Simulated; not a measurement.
# Au2Se8Cu2, r2SCAN with spin-orbit coupling: a self-consistent calculation at fixed positions

Program: an electronic-structure code (development build), plane waves with its own PAW datasets. The cell is strained, with displaced atoms. It was generated, and needn't be a real material.

## Input

Lengths are in Å, energies in eV and positions fractional. Keys for the starting density, mixing and convergence are left out.

```yaml
crystal:
  lattice:
    - [4.338654, 0.008863, 0.005712]
    - [0.015285, 7.48141, 0.018207]
    - [-0.461994, 0.018802, 8.126055]
  atoms:
    - { symbol: Au, position: [0.44847, 0.013529, 0.993438] }
    - { symbol: Au, position: [0.509213, 0.487478, 0.011598] }
    - { symbol: Se, position: [0.072428, 0.252304, 0.625565] }
    - { symbol: Se, position: [0.928421, 0.755604, 0.339124] }
    - { symbol: Se, position: [0.4443, 0.00271, 0.731429] }
    - { symbol: Se, position: [0.624636, 0.515438, 0.285273] }
    - { symbol: Se, position: [0.565325, 0.984785, 0.312828] }
    - { symbol: Se, position: [0.432557, 0.483958, 0.681356] }
    - { symbol: Cu, position: [0.944962, 0.247628, 0.333747] }
    - { symbol: Cu, position: [0.08112, 0.719529, 0.662571] }
    - { symbol: Se, position: [0.118715, 0.223764, 0.063521] }
    - { symbol: Se, position: [0.86366, 0.756038, 0.916327] }
kpoints:
  mp_grid: { grid: [4, 3, 3], shift: [0.0, 0.5, 0.5] }
magnetization:
  noncollinear: true
  spin_orbit: true
scf:
  occupations: { method: fermi_dirac }
hamiltonian:
  pseudopotentials: { kind: paw_fr }
  xc: r2scan
basis:
  ecutwfc: 500
```

## Result

- Free energy: -83333.6939 eV per cell, -6944.4745 eV per atom (its zero depends on the PAW datasets)
- Energy extrapolated to zero smearing: -83333.6801 eV per cell
- Valence electrons: 204
- k-points at the start of the run: 19
- Spin: spinor wavefunctions, with every site's spin moment under 0.01 μB

Electrons near each atom are the smooth valence density's integral over a sphere (radii in Å: Au 1.40, Se 1.40, Cu 1.40). The spheres may overlap, only waves up to 11 Å⁻¹ are summed, and the values aren't ionic charges.

| Atom | Electrons |
|---|---|
| Au 1 | 18.33 |
| Au 2 | 17.92 |
| Se 3 | 14.98 |
| Se 4 | 15.12 |
| Se 5 | 15.34 |
| Se 6 | 15.35 |
| Se 7 | 15.03 |
| Se 8 | 15.02 |
| Cu 9 | 18.57 |
| Cu 10 | 18.51 |
| Se 11 | 15.32 |
| Se 12 | 14.96 |

Long-wave Fourier components of the smooth valence density, as its integral over the cell times exp(-iG·r), in electrons:

| h k l | d, Å | Re | Im |
|---|---|---|---|
| 0 0 1 | 8.127 | 7.77 | -1.06 |
| 0 1 0 | 7.481 | 0.18 | -1.92 |
| 0 1 1 | 5.518 | -10.2 | -1.62 |
| 0 1 -1 | 5.491 | 22.1 | -0.78 |
| 1 0 0 | 4.332 | -2.54 | -0.86 |
| 0 0 2 | 4.063 | -18.4 | 1.27 |
| 1 0 -1 | 3.914 | -62.0 | 2.27 |
| 1 1 0 | 3.756 | -19.8 | -7.89 |
| 1 -1 0 | 3.742 | 14.5 | -6.60 |
| 0 2 0 | 3.741 | -3.61 | -6.40 |
| 1 0 1 | 3.738 | 6.19 | -6.43 |
| 0 1 2 | 3.578 | -15.4 | 5.35 |
| 0 1 -2 | 3.563 | 17.7 | -24.7 |
| 1 1 -1 | 3.470 | 10.9 | -2.63 |

This state isn't known to be the ground state.
